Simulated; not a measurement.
# As2Cl6Pd2Br, r2SCAN: a self-consistent calculation at fixed positions

Program: an electronic-structure code (development build), plane waves with its own PAW datasets. The cell is a crystal's, with a point defect. It was generated, and needn't be a real material.

## Input

Lengths are in Å, energies in eV and positions fractional. Keys for the starting density, mixing and convergence are left out.

```yaml
crystal:
  lattice:
    - [9.018254, -0.085081, -0.164698]
    - [-0.04254, 4.477198, 0.016872]
    - [-0.082349, 0.016872, 4.580444]
  atoms:
    - { symbol: As, position: [0.250308, 0.503212, 0.502131] }
    - { symbol: As, position: [0.754187, 0.501336, 0.504925] }
    - { symbol: Cl, position: [0.252893, 0.999319, 0.993975] }
    - { symbol: Cl, position: [0.752547, 0.999147, 0.004622] }
    - { symbol: Cl, position: [0.996307, 0.509865, 0.993242] }
    - { symbol: Cl, position: [0.501925, 0.49202, 0.00345] }
    - { symbol: Cl, position: [0.000654, 0.995429, 0.501942] }
    - { symbol: Cl, position: [0.501715, 0.000772, 0.498618] }
    - { symbol: Pd, position: [0.000501, 0.992461, 0.995407] }
    - { symbol: Pd, position: [0.501287, 0.986046, 0.994572] }
    - { symbol: Br, position: [0.785172, 0.526832, 0.01423] }
kpoints:
  mp_grid: { grid: [2, 4, 4], shift: [0.0, 0.5, 0.0] }
magnetization:
  spin_polarized: false
scf:
  occupations: { method: gaussian, width: 0.0788 }
  lower_state_search: "off"
hamiltonian:
  pseudopotentials: { kind: paw }
  xc: r2scan
basis:
  ecutwfc: 500
```

## Result

- Free energy: -32982.1447 eV per cell, -2998.3768 eV per atom (its zero depends on the PAW datasets)
- Energy extrapolated to zero smearing: -32982.1342 eV per cell
- Valence electrons: 115
- k-points at the start of the run: 16
- Spin: not polarised

Electrons near each atom are the smooth valence density's integral over a sphere (radii in Å: As 1.40, Cl 1.28, Pd 1.40, Br 1.40). The spheres may overlap, only waves up to 11 Å⁻¹ are summed, and the values aren't ionic charges.

| Atom | Electrons |
|---|---|
| As 1 | 13.44 |
| As 2 | 14.20 |
| Cl 3 | 6.43 |
| Cl 4 | 6.79 |
| Cl 5 | 6.89 |
| Cl 6 | 6.50 |
| Cl 7 | 6.40 |
| Cl 8 | 6.38 |
| Pd 9 | 18.11 |
| Pd 10 | 17.99 |
| Br 11 | 7.35 |

Long-wave Fourier components of the smooth valence density, as its integral over the cell times exp(-iG·r), in electrons:

| h k l | d, Å | Re | Im |
|---|---|---|---|
| 1 0 0 | 9.013 | 1.62 | 6.41 |
| 0 0 1 | 4.578 | 19.2 | 1.23 |
| 2 0 0 | 4.506 | 10.8 | 2.60 |
| 0 1 0 | 4.476 | 10.5 | 3.27 |
| 1 0 -1 | 4.143 | 0.07 | 3.69 |
| 1 -1 0 | 4.040 | -0.45 | -4.34 |
| 1 0 1 | 4.023 | 0.97 | 4.11 |
| 1 1 0 | 3.980 | -1.49 | -3.73 |
| 2 0 -1 | 3.271 | 35.0 | 0.32 |
| 0 1 1 | 3.212 | 34.6 | 2.39 |
| 2 -1 0 | 3.206 | 40.4 | -3.07 |
| 0 1 -1 | 3.190 | 34.6 | 1.29 |
| 2 0 1 | 3.155 | 34.6 | 1.49 |
| 2 1 0 | 3.147 | 39.6 | -1.02 |

This state isn't known to be the ground state.
